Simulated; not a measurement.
# NbGa3, PBE: a self-consistent calculation at fixed positions

Program: an electronic-structure code (development build), plane waves with its own PAW datasets. The cell is a known structure type with other elements put in, at an estimated volume. It was generated, and needn't be a real material.

## Input

Lengths are in Å, energies in eV and positions fractional. Keys for the starting density, mixing and convergence are left out.

```yaml
crystal:
  lattice:
    - [4.029803, 0.0, 0.0]
    - [0.0, 4.029803, 0.0]
    - [0.0, 0.0, 4.029803]
  atoms:
    - { symbol: Nb, position: [0.0, 0.0, 0.0] }
    - { symbol: Ga, position: [0.0, 0.5, 0.5] }
    - { symbol: Ga, position: [0.5, 0.0, 0.5] }
    - { symbol: Ga, position: [0.5, 0.5, 0.0] }
kpoints:
  mp_grid: { grid: [5, 5, 5], shift: [0.5, 0.5, 0.5] }
magnetization:
  spin_polarized: false
scf:
  occupations: { method: fermi_dirac }
  lower_state_search: "off"
hamiltonian:
  pseudopotentials: { kind: paw }
  xc: pbe
basis:
  ecutwfc: 420
```

## Result

- Free energy: -15901.7493 eV per cell, -3975.4373 eV per atom (its zero depends on the PAW datasets)
- Energy extrapolated to zero smearing: -15901.7047 eV per cell
- Valence electrons: 52
- k-points at the start of the run: 10
- Spin: not polarised

Electrons near each atom are the smooth valence density's integral over a sphere (radii in Å: Nb 1.40, Ga 1.40). The spheres may overlap, only waves up to 11 Å⁻¹ are summed, and the values aren't ionic charges.

| Atom | Electrons |
|---|---|
| Nb 1 | 11.25 |
| Ga 2 | 12.05 |
| Ga 3 | 12.05 |
| Ga 4 | 12.05 |

Long-wave Fourier components of the smooth valence density, as the integral over the cell of the density times exp(-iG·r), in electrons:

| h k l | d, Å | Re | Im |
|---|---|---|---|
| 0 0 1 | 4.030 | -1.55 | 0.00 |
| 0 1 0 | 4.030 | -1.55 | 0.00 |
| 1 0 0 | 4.030 | -1.55 | 0.00 |
| 0 1 1 | 2.849 | -2.47 | 0.00 |
| 0 1 -1 | 2.849 | -2.47 | 0.00 |
| 1 0 1 | 2.849 | -2.47 | 0.00 |
| 1 0 -1 | 2.849 | -2.47 | 0.00 |
| 1 1 0 | 2.849 | -2.47 | 0.00 |
| 1 -1 0 | 2.849 | -2.47 | 0.00 |
| 1 1 1 | 2.327 | 28.0 | 0.00 |
| 1 1 -1 | 2.327 | 28.0 | 0.00 |
| 1 -1 1 | 2.327 | 28.0 | 0.00 |
| 1 -1 -1 | 2.327 | 28.0 | 0.00 |
| 0 0 2 | 2.015 | 24.6 | 0.00 |

This state isn't known to be the ground state.
